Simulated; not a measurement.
# Ru6S8, PBE: a self-consistent calculation at fixed positions

Program: an electronic-structure code (development build), plane waves with its own PAW datasets. The cell is a known structure type with other elements put in, then strained and with its atoms displaced. It was generated, and needn't be a real material.

## Input

Lengths are in Å, energies in eV and positions fractional. Keys for the starting density, mixing and convergence are left out.

```yaml
crystal:
  lattice:
    - [4.362581, 2.518355, 3.411205]
    - [-4.358276, 2.51396, 3.408948]
    - [-0.001654, -5.02713, 3.406246]
  atoms:
    - { symbol: Ru, position: [0.217289, 0.417221, 0.531646] }
    - { symbol: Ru, position: [0.546966, 0.226134, 0.403493] }
    - { symbol: Ru, position: [0.408519, 0.521362, 0.218754] }
    - { symbol: Ru, position: [0.801607, 0.592824, 0.474263] }
    - { symbol: Ru, position: [0.476529, 0.772973, 0.582781] }
    - { symbol: Ru, position: [0.607147, 0.482713, 0.799241] }
    - { symbol: S, position: [0.365843, 0.121671, 0.726119] }
    - { symbol: S, position: [0.740501, 0.376877, 0.10733] }
    - { symbol: S, position: [0.109343, 0.73939, 0.365442] }
    - { symbol: S, position: [0.623498, 0.848603, 0.265469] }
    - { symbol: S, position: [0.248326, 0.584747, 0.869753] }
    - { symbol: S, position: [0.896123, 0.250533, 0.621423] }
    - { symbol: S, position: [0.238869, 0.194118, 0.226481] }
    - { symbol: S, position: [0.809348, 0.801866, 0.804997] }
kpoints:
  mp_grid: { grid: [3, 3, 3], shift: [0.5, 0.5, 0.0] }
magnetization:
  spin_polarized: false
scf:
  occupations: { method: fermi_dirac }
  lower_state_search: "off"
hamiltonian:
  pseudopotentials: { kind: paw }
  xc: pbe
basis:
  ecutwfc: 420
```

## Result

- Free energy: -42487.5020 eV per cell, -3034.8216 eV per atom (its zero depends on the PAW datasets)
- Energy extrapolated to zero smearing: -42487.3222 eV per cell
- Valence electrons: 144
- k-points at the start of the run: 14
- Spin: not polarised

Electrons near each atom are the smooth valence density's integral over a sphere (radii in Å: Ru 1.40, S 1.32). The spheres may overlap, only waves up to 11 Å⁻¹ are summed, and the values aren't ionic charges.

| Atom | Electrons |
|---|---|
| Ru 1 | 16.08 |
| Ru 2 | 15.94 |
| Ru 3 | 16.05 |
| Ru 4 | 15.95 |
| Ru 5 | 15.83 |
| Ru 6 | 15.92 |
| S 7 | 5.49 |
| S 8 | 5.72 |
| S 9 | 5.65 |
| S 10 | 5.71 |
| S 11 | 5.62 |
| S 12 | 5.55 |
| S 13 | 5.77 |
| S 14 | 5.45 |

Long-wave Fourier components of the smooth valence density, as its integral over the cell times exp(-iG·r), in electrons:

| h k l | d, Å | Re | Im |
|---|---|---|---|
| 1 0 0 | 6.079 | -39.6 | 2.00 |
| 0 1 0 | 6.072 | -45.8 | 0.79 |
| 0 0 1 | 6.067 | -42.4 | -0.90 |
| 1 -1 0 | 4.360 | 15.1 | -0.94 |
| 1 0 -1 | 4.358 | 12.3 | -1.72 |
| 0 1 -1 | 4.354 | 13.8 | -0.66 |
| 1 1 0 | 4.234 | 0.65 | 0.93 |
| 1 0 1 | 4.233 | -0.81 | 3.91 |
| 0 1 1 | 4.232 | 0.52 | -1.50 |
| 1 -1 -1 | 3.542 | 7.73 | -2.62 |
| 1 -1 1 | 3.540 | 4.26 | -1.47 |
| 1 1 -1 | 3.540 | 2.98 | 0.91 |
| 1 1 1 | 3.409 | 34.0 | -2.30 |
| 2 0 0 | 3.039 | -1.91 | -0.25 |

This state isn't known to be the ground state.
